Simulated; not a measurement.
# Ir3Be, PBE: a self-consistent calculation at fixed positions

Program: an electronic-structure code (development build), plane waves with its own PAW datasets. The cell is a known structure type with other elements put in, then strained and with its atoms displaced. It was generated, and needn't be a real material.

## Input

Lengths are in Å, energies in eV and positions fractional. Keys for the starting density, mixing and convergence are left out.

```yaml
crystal:
  lattice:
    - [3.754144, -0.004534, -0.064227]
    - [-0.004534, 3.844089, -0.074283]
    - [-0.064227, -0.074283, 3.682896]
  atoms:
    - { symbol: Ir, position: [0.026285, 0.464949, 0.516243] }
    - { symbol: Ir, position: [0.512996, 0.011093, 0.494507] }
    - { symbol: Ir, position: [0.532798, 0.474153, 0.036822] }
    - { symbol: Be, position: [0.023502, 0.980787, 0.99668] }
kpoints:
  mp_grid: { grid: [5, 5, 5], shift: [0.0, 0.5, 0.5] }
magnetization:
  spin_polarized: false
scf:
  occupations: { method: fermi_dirac }
  lower_state_search: "off"
hamiltonian:
  pseudopotentials: { kind: paw }
  xc: pbe
basis:
  ecutwfc: 420
```

## Result

- Free energy: -35898.2874 eV per cell, -8974.5718 eV per atom (its zero depends on the PAW datasets)
- Energy extrapolated to zero smearing: -35898.2244 eV per cell
- Valence electrons: 53
- k-points at the start of the run: 63
- Spin: not polarised

Electrons near each atom are the smooth valence density's integral over a sphere (radii in Å: Ir 1.40, Be 1.31). The spheres may overlap, only waves up to 11 Å⁻¹ are summed, and the values aren't ionic charges.

| Atom | Electrons |
|---|---|
| Ir 1 | 16.28 |
| Ir 2 | 16.28 |
| Ir 3 | 16.30 |
| Be 4 | 1.97 |

Long-wave Fourier components of the smooth valence density, as its integral over the cell times exp(-iG·r), in electrons:

| h k l | d, Å | Re | Im |
|---|---|---|---|
| 0 1 0 | 3.842 | -10.7 | -5.34 |
| 1 0 0 | 3.752 | -10.9 | 1.31 |
| 0 0 1 | 3.679 | -11.1 | -1.89 |
| 0 1 -1 | 2.711 | -8.27 | 0.37 |
| 1 -1 0 | 2.689 | -8.43 | 0.12 |
| 1 1 0 | 2.680 | -8.33 | 0.46 |
| 1 0 -1 | 2.674 | -8.46 | -0.77 |
| 0 1 1 | 2.606 | -8.21 | 1.97 |
| 1 0 1 | 2.583 | -7.01 | 5.38 |
| 1 1 -1 | 2.222 | 20.1 | 1.06 |
| 1 -1 1 | 2.174 | 17.8 | -6.61 |
| 1 -1 -1 | 2.168 | 19.3 | -3.05 |
| 1 1 1 | 2.114 | 18.5 | -2.70 |
| 0 2 0 | 1.921 | 14.9 | 3.14 |

This state isn't known to be the ground state.
